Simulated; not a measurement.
# Si2CeAg2, a composed functional: a self-consistent calculation at fixed positions

Program: an electronic-structure code (development build), plane waves with its own PAW datasets. The cell matches entry 1509775 of the Crystallography Open Database, at 0.976 times its volume per atom.

## Input

Lengths are in Å, energies in eV and positions fractional. Keys for the starting density, mixing and convergence are left out.

```yaml
crystal:
  lattice:
    - [0.0, 4.212468, 0.0]
    - [4.212468, 0.0, 0.0]
    - [2.106234, 2.106234, -5.276744]
  atoms:
    - { symbol: Si, position: [0.378, 0.378, 0.244] }
    - { symbol: Si, position: [0.622, 0.622, 0.756] }
    - { symbol: Ce, position: [0.0, 0.0, 0.0] }
    - { symbol: Ag, position: [0.75, 0.25, 0.5] }
    - { symbol: Ag, position: [0.25, 0.75, 0.5] }
kpoints:
  mp_grid: { grid: [3, 3, 2], shift: [0, 0, 0] }
magnetization:
  spin_polarized: false
scf:
  occupations: { method: cold, width: 0.0821 }
hamiltonian:
  pseudopotentials: { kind: paw }
  xc:
    exchange: pbe
    correlation: pbe
    exx: { coeff: 0.179, omega: 0.251 }
basis:
  ecutwfc: 420
```

## Result

The hybrid ran on the mesh above. Its free energy and density were then corrected to a 5×5×4 mesh, by adding the change that a PBE run showed between the two meshes.

- Free energy: -23037.1631 eV per cell, -4607.4326 eV per atom (its zero depends on the PAW datasets)
- Valence electrons: 58
- k-points at the start of the run: 8
- Spin: not polarised

Electrons near each atom are the smooth valence density's integral over a sphere (radii in Å: Si 1.40, Ce 1.40, Ag 1.40). The spheres may overlap, only waves up to 11 Å⁻¹ are summed, and the values aren't ionic charges.

| Atom | Electrons |
|---|---|
| Si 1 | 3.50 |
| Si 2 | 3.50 |
| Ce 3 | 9.23 |
| Ag 4 | 18.41 |
| Ag 5 | 18.41 |

Long-wave Fourier components of the smooth valence density, as its integral over the cell times exp(-iG·r), in electrons:

| h k l | d, Å | Re | Im |
|---|---|---|---|
| 0 0 1 | 5.277 | -24.2 | 0.00 |
| 0 1 0 | 3.912 | 3.75 | 0.00 |
| 0 1 1 | 3.912 | 3.75 | 0.00 |
| 1 0 0 | 3.912 | 3.75 | 0.00 |
| 1 0 1 | 3.912 | 3.75 | 0.00 |
| 1 1 1 | 2.979 | -18.7 | 0.00 |
| 1 -1 0 | 2.979 | -18.7 | 0.00 |
| 0 1 2 | 2.700 | 4.65 | 0.00 |
| 0 1 -1 | 2.700 | 4.65 | 0.00 |
| 1 0 2 | 2.700 | 4.65 | 0.00 |
| 1 0 -1 | 2.700 | 4.65 | 0.00 |
| 0 0 2 | 2.638 | 24.7 | 0.00 |
| 1 1 0 | 2.594 | 25.8 | 0.00 |
| 1 1 2 | 2.594 | 25.8 | 0.00 |

This state isn't known to be the ground state.
